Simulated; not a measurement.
# InSiRe3, r2SCAN: a self-consistent calculation at fixed positions

Program: an electronic-structure code (development build), plane waves with its own PAW datasets. The cell is a known structure type with other elements put in, then strained and with its atoms displaced. It was generated, and needn't be a real material.

## Input

Lengths are in Å, energies in eV and positions fractional. Keys for the starting density, mixing and convergence are left out.

```yaml
crystal:
  lattice:
    - [2.890947, 5.059657, 0.013019]
    - [-2.974428, 5.107855, 0.073701]
    - [-0.06119, 0.050487, 5.909692]
  atoms:
    - { symbol: In, position: [0.327237, 0.342122, 0.496741] }
    - { symbol: Si, position: [0.990323, 0.001333, 0.344692] }
    - { symbol: Re, position: [0.002255, 0.666279, 0.246484] }
    - { symbol: Re, position: [0.339005, 0.016583, 0.237156] }
    - { symbol: Re, position: [0.651418, 0.341967, 0.237677] }
kpoints:
  mp_grid: { grid: [4, 4, 3], shift: [0.5, 0.5, 0.0] }
magnetization:
  spin_polarized: false
scf:
  occupations: { method: fermi_dirac }
  lower_state_search: "off"
hamiltonian:
  pseudopotentials: { kind: paw }
  xc: r2scan
basis:
  ecutwfc: 500
```

## Result

- Free energy: -38876.0761 eV per cell, -7775.2152 eV per atom (its zero depends on the PAW datasets)
- Energy extrapolated to zero smearing: -38875.9437 eV per cell
- Valence electrons: 62
- k-points at the start of the run: 24
- Spin: not polarised

Electrons near each atom are the smooth valence density's integral over a sphere (radii in Å: In 1.40, Si 1.40, Re 1.40). The spheres may overlap, only waves up to 11 Å⁻¹ are summed, and the values aren't ionic charges.

| Atom | Electrons |
|---|---|
| In 1 | 11.93 |
| Si 2 | 5.04 |
| Re 3 | 13.66 |
| Re 4 | 13.46 |
| Re 5 | 13.59 |

Long-wave Fourier components of the smooth valence density, as its integral over the cell times exp(-iG·r), in electrons:

| h k l | d, Å | Re | Im |
|---|---|---|---|
| 0 0 1 | 5.908 | -10.5 | -40.5 |
| 0 1 0 | 5.115 | -3.69 | -9.65 |
| 1 1 0 | 5.083 | -3.67 | 10.7 |
| 1 0 0 | 5.044 | -3.52 | -9.56 |
| 0 1 1 | 3.919 | 3.18 | 6.10 |
| 1 1 1 | 3.885 | 5.33 | -8.88 |
| 1 0 -1 | 3.854 | 3.25 | 8.31 |
| 1 1 -1 | 3.821 | 1.83 | -7.89 |
| 1 0 1 | 3.819 | 1.86 | 7.39 |
| 0 1 -1 | 3.818 | 5.32 | 7.91 |
| 1 2 0 | 2.955 | -5.34 | -20.1 |
| 0 0 2 | 2.954 | -17.1 | -1.15 |
| 1 -1 0 | 2.932 | -2.21 | -20.6 |
| 2 1 0 | 2.913 | -3.04 | 21.0 |

This state isn't known to be the ground state.
